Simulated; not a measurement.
# TbLa2, r2SCAN: a self-consistent calculation at fixed positions

Program: an electronic-structure code (development build), plane waves with its own PAW datasets. The cell is a known structure type with other elements put in, at an estimated volume. It was generated, and needn't be a real material.

## Input

Lengths are in Å, energies in eV and positions fractional. Keys for the starting density, mixing and convergence are left out.

```yaml
crystal:
  lattice:
    - [0.0, 3.492144, 3.492144]
    - [3.492144, 0.0, 3.492144]
    - [3.492144, 3.492144, 0.0]
  atoms:
    - { symbol: Tb, position: [0.0, 0.0, 0.0] }
    - { symbol: La, position: [0.25, 0.25, 0.25] }
    - { symbol: La, position: [0.75, 0.75, 0.75] }
kpoints:
  mp_grid: { grid: [5, 5, 5], shift: [0.0, 0.0, 0.0] }
magnetization:
  spin_polarized: false
scf:
  occupations: { method: fermi_dirac }
  lower_state_search: standard
hamiltonian:
  pseudopotentials: { kind: paw }
  xc: r2scan
basis:
  ecutwfc: 500
```

## Result

- Free energy: -22477.6509 eV per cell, -7492.5503 eV per atom (its zero depends on the PAW datasets)
- Energy extrapolated to zero smearing: -22477.5196 eV per cell
- Valence electrons: 41
- k-points at the start of the run: 63 (the crystal's symmetry wasn't imposed)
- Spin: not polarised

Electrons near each atom are the smooth valence density's integral over a sphere (radii in Å: Tb 1.40, La 1.40). The spheres may overlap, only waves up to 11 Å⁻¹ are summed, and the values aren't ionic charges.

| Atom | Electrons |
|---|---|
| Tb 1 | 17.36 |
| La 2 | 8.53 |
| La 3 | 8.53 |

Long-wave Fourier components of the smooth valence density, as its integral over the cell times exp(-iG·r), in electrons:

| h k l | d, Å | Re | Im |
|---|---|---|---|
| 0 0 1 | 4.032 | 14.0 | 0.00 |
| 0 1 0 | 4.032 | 14.0 | 0.00 |
| 1 0 0 | 4.032 | 14.0 | 0.00 |
| 1 1 1 | 4.032 | 14.0 | 0.00 |
| 0 1 1 | 3.492 | 2.91 | 0.00 |
| 1 0 1 | 3.492 | 2.91 | 0.00 |
| 1 1 0 | 3.492 | 2.91 | 0.00 |
| 1 2 1 | 2.469 | 15.0 | 0.00 |
| 2 1 1 | 2.469 | 15.0 | 0.00 |
| 0 1 -1 | 2.469 | 15.0 | 0.00 |
| 1 0 -1 | 2.469 | 15.0 | 0.00 |
| 1 1 2 | 2.469 | 15.0 | 0.00 |
| 1 -1 0 | 2.469 | 15.0 | 0.00 |
| 0 1 2 | 2.106 | 8.12 | 0.00 |

This state isn't known to be the ground state.
